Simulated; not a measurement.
# Tl, r2SCAN: a self-consistent calculation at fixed positions

Program: an electronic-structure code (development build), plane waves with its own PAW datasets. The cell is a known structure type with other elements put in, then strained and with its atoms displaced. It was generated, and needn't be a real material.

## Input

Lengths are in Å, energies in eV and positions fractional. Keys for the starting density, mixing and convergence are left out.

```yaml
crystal:
  lattice:
    - [-2.125369, 2.183217, 2.059276]
    - [2.108568, -2.132303, 1.991561]
    - [2.05909, 2.066024, -2.008363]
  atoms:
    - { symbol: Tl, position: [0.056174, 0.979523, 0.038814] }
kpoints:
  mp_grid: { grid: [6, 6, 6], shift: [0.5, 0.0, 0.0] }
magnetization:
  spin_polarized: false
scf:
  occupations: { method: fermi_dirac }
  lower_state_search: "off"
hamiltonian:
  pseudopotentials: { kind: paw }
  xc: r2scan
basis:
  ecutwfc: 500
```

## Result

- Free energy: -11458.5089 eV per cell, -11458.5089 eV per atom (its zero depends on the PAW datasets)
- Energy extrapolated to zero smearing: -11458.4978 eV per cell
- Valence electrons: 13
- k-points at the start of the run: 108
- Spin: not polarised

Electrons near each atom are the smooth valence density's integral over a sphere (radii in Å: Tl 1.40). The spheres may overlap, only waves up to 11 Å⁻¹ are summed, and the values aren't ionic charges.

| Atom | Electrons |
|---|---|
| Tl 1 | 11.19 |

Long-wave Fourier components of the smooth valence density, as its integral over the cell times exp(-iG·r), in electrons:

| h k l | d, Å | Re | Im |
|---|---|---|---|
| 1 -1 0 | 3.022 | 6.16 | -3.22 |
| 1 0 0 | 2.967 | 6.41 | -2.36 |
| 0 0 1 | 2.928 | 6.52 | -1.62 |
| 1 0 -1 | 2.915 | 6.65 | -0.73 |
| 0 1 -1 | 2.896 | 6.17 | 2.41 |
| 0 1 0 | 2.893 | 6.58 | 0.85 |
| 1 -1 1 | 2.123 | 3.20 | -2.84 |
| 1 -1 -1 | 2.083 | 4.03 | -0.97 |
| 1 1 -1 | 2.025 | 3.93 | 0.08 |
| 2 -1 0 | 1.750 | 1.94 | -2.14 |
| 2 -1 -1 | 1.727 | 2.33 | -1.56 |
| 1 -2 1 | 1.715 | 1.81 | -2.08 |
| 1 0 1 | 1.708 | 2.26 | -1.54 |
| 1 -2 0 | 1.704 | 2.23 | -1.56 |

This state isn't known to be the ground state.
